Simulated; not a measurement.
# Te, r2SCAN: a self-consistent calculation at fixed positions

Program: an electronic-structure code (development build), plane waves with its own PAW datasets. The cell is a known structure type with other elements put in, at an estimated volume. It was generated, and needn't be a real material.

## Input

Lengths are in Å, energies in eV and positions fractional. Keys for the starting density, mixing and convergence are left out.

```yaml
crystal:
  lattice:
    - [-2.429143, 2.429143, 2.429143]
    - [2.429143, -2.429143, 2.429143]
    - [2.429143, 2.429143, -2.429143]
  atoms:
    - { symbol: Te, position: [0.0, 0.0, 0.0] }
kpoints:
  mp_grid: { grid: [5, 5, 5], shift: [0.5, 0.5, 0.5] }
magnetization:
  spin_polarized: false
scf:
  occupations: { method: fermi_dirac }
  lower_state_search: "off"
hamiltonian:
  pseudopotentials: { kind: paw }
  xc: r2scan
basis:
  ecutwfc: 500
```

## Result

- Free energy: -6993.1942 eV per cell, -6993.1942 eV per atom (its zero depends on the PAW datasets)
- Energy extrapolated to zero smearing: -6993.1573 eV per cell
- Valence electrons: 16
- k-points at the start of the run: 10
- Spin: not polarised

Electrons near each atom are the smooth valence density's integral over a sphere (radii in Å: Te 1.40). The spheres may overlap, only waves up to 11 Å⁻¹ are summed, and the values aren't ionic charges.

| Atom | Electrons |
|---|---|
| Te 1 | 13.72 |

Long-wave Fourier components of the smooth valence density, as its integral over the cell times exp(-iG·r), in electrons:

| h k l | d, Å | Re | Im |
|---|---|---|---|
| 0 0 1 | 3.435 | 10.3 | 0.00 |
| 0 1 0 | 3.435 | 10.3 | 0.00 |
| 0 1 -1 | 3.435 | 10.3 | 0.00 |
| 1 0 0 | 3.435 | 10.3 | 0.00 |
| 1 0 -1 | 3.435 | 10.3 | 0.00 |
| 1 -1 0 | 3.435 | 10.3 | 0.00 |
| 1 1 -1 | 2.429 | 7.55 | 0.00 |
| 1 -1 1 | 2.429 | 7.55 | 0.00 |
| 1 -1 -1 | 2.429 | 7.55 | 0.00 |
| 0 1 1 | 1.983 | 5.96 | 0.00 |
| 0 1 -2 | 1.983 | 5.96 | 0.00 |
| 0 2 -1 | 1.983 | 5.96 | 0.00 |
| 1 0 1 | 1.983 | 5.96 | 0.00 |
| 1 0 -2 | 1.983 | 5.96 | 0.00 |

This state isn't known to be the ground state.
